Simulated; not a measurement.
# Mg2O6Li2, LDA: a self-consistent calculation at fixed positions

Program: an electronic-structure code (development build), plane waves with its own PAW datasets. The cell is a known structure type with other elements put in, at an estimated volume. It was generated, and needn't be a real material.

## Input

Lengths are in Å, energies in eV and positions fractional. Keys for the starting density, mixing and convergence are left out.

```yaml
crystal:
  lattice:
    - [5.193662, 0.0, 0.0]
    - [-2.596831, 4.497845, 0.0]
    - [-2.596831, 1.499282, 4.629704]
  atoms:
    - { symbol: Mg, position: [0.0013, 0.9987, 0.0039] }
    - { symbol: Mg, position: [0.5013, 0.4987, 0.5039] }
    - { symbol: O, position: [0.1203, 0.2742, 0.2103] }
    - { symbol: O, position: [0.7258, 0.6358, 0.2103] }
    - { symbol: O, position: [0.3642, 0.8797, 0.2103] }
    - { symbol: O, position: [0.2258, 0.3797, 0.7103] }
    - { symbol: O, position: [0.8642, 0.7742, 0.7103] }
    - { symbol: O, position: [0.6203, 0.1358, 0.7103] }
    - { symbol: Li, position: [0.282, 0.718, 0.846] }
    - { symbol: Li, position: [0.782, 0.218, 0.346] }
kpoints:
  mp_grid: { grid: [4, 4, 4], shift: [0.0, 0.0, 0.5] }
magnetization:
  spin_polarized: false
scf:
  occupations: { method: fermi_dirac }
  lower_state_search: "off"
hamiltonian:
  pseudopotentials: { kind: paw }
  xc: lda
basis:
  ecutwfc: 420
```

## Result

- Free energy: -7530.9906 eV per cell, -753.0991 eV per atom (its zero depends on the PAW datasets)
- Energy extrapolated to zero smearing: -7530.7050 eV per cell
- Valence electrons: 62
- k-points at the start of the run: 10
- Spin: not polarised

Electrons near each atom are the smooth valence density's integral over a sphere (radii in Å: Mg 1.40, O 0.95, Li 1.40). The spheres may overlap, only waves up to 11 Å⁻¹ are summed, and the values aren't ionic charges.

| Atom | Electrons |
|---|---|
| Mg 1 | 10.22 |
| Mg 2 | 10.22 |
| O 3 | 5.41 |
| O 4 | 5.41 |
| O 5 | 5.41 |
| O 6 | 5.41 |
| O 7 | 5.41 |
| O 8 | 5.41 |
| Li 9 | 3.09 |
| Li 10 | 3.09 |

Long-wave Fourier components of the smooth valence density, as its integral over the cell times exp(-iG·r), in electrons:

| h k l | d, Å | Re | Im |
|---|---|---|---|
| 0 1 1 | 3.775 | 15.9 | 3.26 |
| 1 0 -1 | 3.775 | 15.9 | -3.26 |
| 1 -1 0 | 3.775 | 15.9 | 3.26 |
| 0 1 -1 | 2.748 | 12.5 | 3.28 |
| 1 -1 -2 | 2.748 | 12.5 | 3.28 |
| 1 0 1 | 2.748 | 12.5 | -3.28 |
| 1 1 0 | 2.597 | 5.80 | 0.00 |
| 1 -2 -1 | 2.597 | 5.80 | 0.00 |
| 2 -1 -1 | 2.597 | 5.80 | 0.00 |
| 0 0 2 | 2.315 | -7.10 | -7.68 |
| 1 1 1 | 2.265 | -15.8 | -4.01 |
| 1 1 -1 | 2.265 | 15.8 | -4.01 |
| 1 -2 0 | 2.265 | -15.8 | -4.01 |
| 1 -2 -2 | 2.265 | 15.8 | -4.01 |

This state isn't known to be the ground state.
